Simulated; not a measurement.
# Ge2Co2Nb8, r2SCAN: a self-consistent calculation at fixed positions

Program: an electronic-structure code (development build), plane waves with its own PAW datasets. The cell is a known structure type with other elements put in, then strained and with its atoms displaced. It was generated, and needn't be a real material.

## Input

Lengths are in Å, energies in eV and positions fractional. Keys for the starting density, mixing and convergence are left out.

```yaml
crystal:
  lattice:
    - [6.174452, 0.032378, 0.098373]
    - [0.032378, 6.095227, 0.021686]
    - [0.080332, 0.017709, 4.907377]
  atoms:
    - { symbol: Ge, position: [0.504905, 0.490245, 0.291191] }
    - { symbol: Ge, position: [0.489433, 0.499218, 0.766659] }
    - { symbol: Co, position: [0.004973, 0.005592, 0.266573] }
    - { symbol: Co, position: [0.983151, 0.991702, 0.75582] }
    - { symbol: Nb, position: [0.160504, 0.642888, 0.000589] }
    - { symbol: Nb, position: [0.31732, 0.139684, 0.998156] }
    - { symbol: Nb, position: [0.826402, 0.321664, 0.998981] }
    - { symbol: Nb, position: [0.647286, 0.840551, 0.003959] }
    - { symbol: Nb, position: [0.160714, 0.341337, 0.495846] }
    - { symbol: Nb, position: [0.337367, 0.827055, 0.502302] }
    - { symbol: Nb, position: [0.83941, 0.651921, 0.47359] }
    - { symbol: Nb, position: [0.643235, 0.147999, 0.514622] }
kpoints:
  mp_grid: { grid: [3, 3, 4], shift: [0.5, 0.5, 0.0] }
magnetization:
  spin_polarized: false
scf:
  occupations: { method: fermi_dirac }
  lower_state_search: "off"
hamiltonian:
  pseudopotentials: { kind: paw }
  xc: r2scan
basis:
  ecutwfc: 500
```

## Result

- Free energy: -55379.2464 eV per cell, -4614.9372 eV per atom (its zero depends on the PAW datasets)
- Energy extrapolated to zero smearing: -55379.0829 eV per cell
- Valence electrons: 166
- k-points at the start of the run: 19
- Spin: not polarised

Electrons near each atom are the smooth valence density's integral over a sphere (radii in Å: Ge 1.40, Co 1.39, Nb 1.40). The spheres may overlap, only waves up to 11 Å⁻¹ are summed, and the values aren't ionic charges.

| Atom | Electrons |
|---|---|
| Ge 1 | 14.05 |
| Ge 2 | 13.99 |
| Co 3 | 17.33 |
| Co 4 | 17.30 |
| Nb 5 | 11.50 |
| Nb 6 | 11.53 |
| Nb 7 | 11.52 |
| Nb 8 | 11.51 |
| Nb 9 | 11.57 |
| Nb 10 | 11.60 |
| Nb 11 | 11.51 |
| Nb 12 | 11.58 |

Long-wave Fourier components of the smooth valence density, as its integral over the cell times exp(-iG·r), in electrons:

| h k l | d, Å | Re | Im |
|---|---|---|---|
| 1 0 0 | 6.172 | 5.19 | -0.85 |
| 0 1 0 | 6.095 | 6.98 | -0.40 |
| 0 0 1 | 4.905 | -2.69 | -0.55 |
| 1 1 0 | 4.359 | 30.9 | 1.25 |
| 1 -1 0 | 4.314 | 29.7 | 2.35 |
| 1 0 1 | 3.902 | 1.15 | -1.60 |
| 0 1 1 | 3.834 | 2.18 | 0.57 |
| 0 1 -1 | 3.809 | 2.18 | -1.73 |
| 1 0 -1 | 3.781 | 1.49 | 1.67 |
| 1 1 1 | 3.304 | -5.04 | 0.16 |
| 1 -1 1 | 3.268 | -5.40 | 0.39 |
| 1 1 -1 | 3.215 | 2.85 | -3.73 |
| 1 -1 -1 | 3.212 | 0.38 | 2.45 |
| 2 0 0 | 3.086 | 20.4 | -0.08 |

This state isn't known to be the ground state.
